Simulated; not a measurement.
# Sb2W2, a composed functional +U: a self-consistent calculation at fixed positions

Program: an electronic-structure code (development build), plane waves with its own PAW datasets. The cell is a known structure type with other elements put in, at an estimated volume. It was generated, and needn't be a real material.

## Input

Lengths are in Å, energies in eV and positions fractional. Keys for the starting density, mixing and convergence are left out.

```yaml
crystal:
  lattice:
    - [2.11678433, 3.66637227, 0.0]
    - [-2.11678433, 3.66637227, 0.0]
    - [0.0, 0.0, 5.94544633]
  atoms:
    - { symbol: Sb, position: [0.3333, 0.3334, 0.25] }
    - { symbol: Sb, position: [0.6666, 0.6667, 0.75] }
    - { symbol: W, position: [0.0, 0.0, 0.0] }
    - { symbol: W, position: [0.0, 0.0, 0.5] }
kpoints:
  mp_grid: { grid: [5, 5, 3], shift: [0.0, 0.0, 0.5] }
magnetization:
  spin_polarized: false
scf:
  occupations: { method: fermi_dirac }
  lower_state_search: "off"
hamiltonian:
  pseudopotentials: { kind: paw }
  xc: { exchange: { rpw86: 0.21, b88: 0.79 }, correlation: pbe }
  hubbard:
    projectors: all-electron-ortho-atomic
    sites: [{ species: W, l: d, u_eff: 0.65 }]
basis:
  ecutwfc: 420
```

## Result

- Free energy: -33877.0423 eV per cell, -8469.2606 eV per atom (its zero depends on the PAW datasets)
- Energy extrapolated to zero smearing: -33876.9542 eV per cell
- Valence electrons: 58
- k-points at the start of the run: 18
- Spin: not polarised

Electrons near each atom are the smooth valence density's integral over a sphere (radii in Å: Sb 1.40, W 1.40). The spheres may overlap, only waves up to 11 Å⁻¹ are summed, and the values aren't ionic charges.

| Atom | Electrons |
|---|---|
| Sb 1 | 13.26 |
| Sb 2 | 13.26 |
| W 3 | 12.28 |
| W 4 | 12.28 |

Eigenvalues of the Hubbard occupation matrices (for one spin):

- W 3 5d: 0.45 0.45 0.56 0.56 0.59
- W 4 5d: 0.45 0.45 0.56 0.56 0.59

Long-wave Fourier components of the smooth valence density, as its integral over the cell times exp(-iG·r), in electrons:

| h k l | d, Å | Re | Im |
|---|---|---|---|
| 0 1 0 | 3.666 | 7.53 | 0.00 |
| 1 0 0 | 3.666 | 7.53 | 0.00 |
| 1 1 0 | 3.666 | 7.54 | 0.00 |
| 0 1 1 | 3.121 | -15.8 | 0.00 |
| 0 1 -1 | 3.121 | 15.8 | 0.00 |
| 1 0 1 | 3.121 | -15.8 | 0.00 |
| 1 0 -1 | 3.121 | 15.8 | 0.00 |
| 1 1 1 | 3.121 | 15.8 | 0.00 |
| 1 1 -1 | 3.121 | -15.8 | 0.00 |
| 0 0 2 | 2.973 | -3.24 | 0.00 |
| 0 1 2 | 2.309 | 17.0 | 0.00 |
| 0 1 -2 | 2.309 | 17.0 | 0.00 |
| 1 0 2 | 2.309 | 17.0 | 0.00 |
| 1 0 -2 | 2.309 | 17.0 | 0.00 |

This state isn't known to be the ground state.
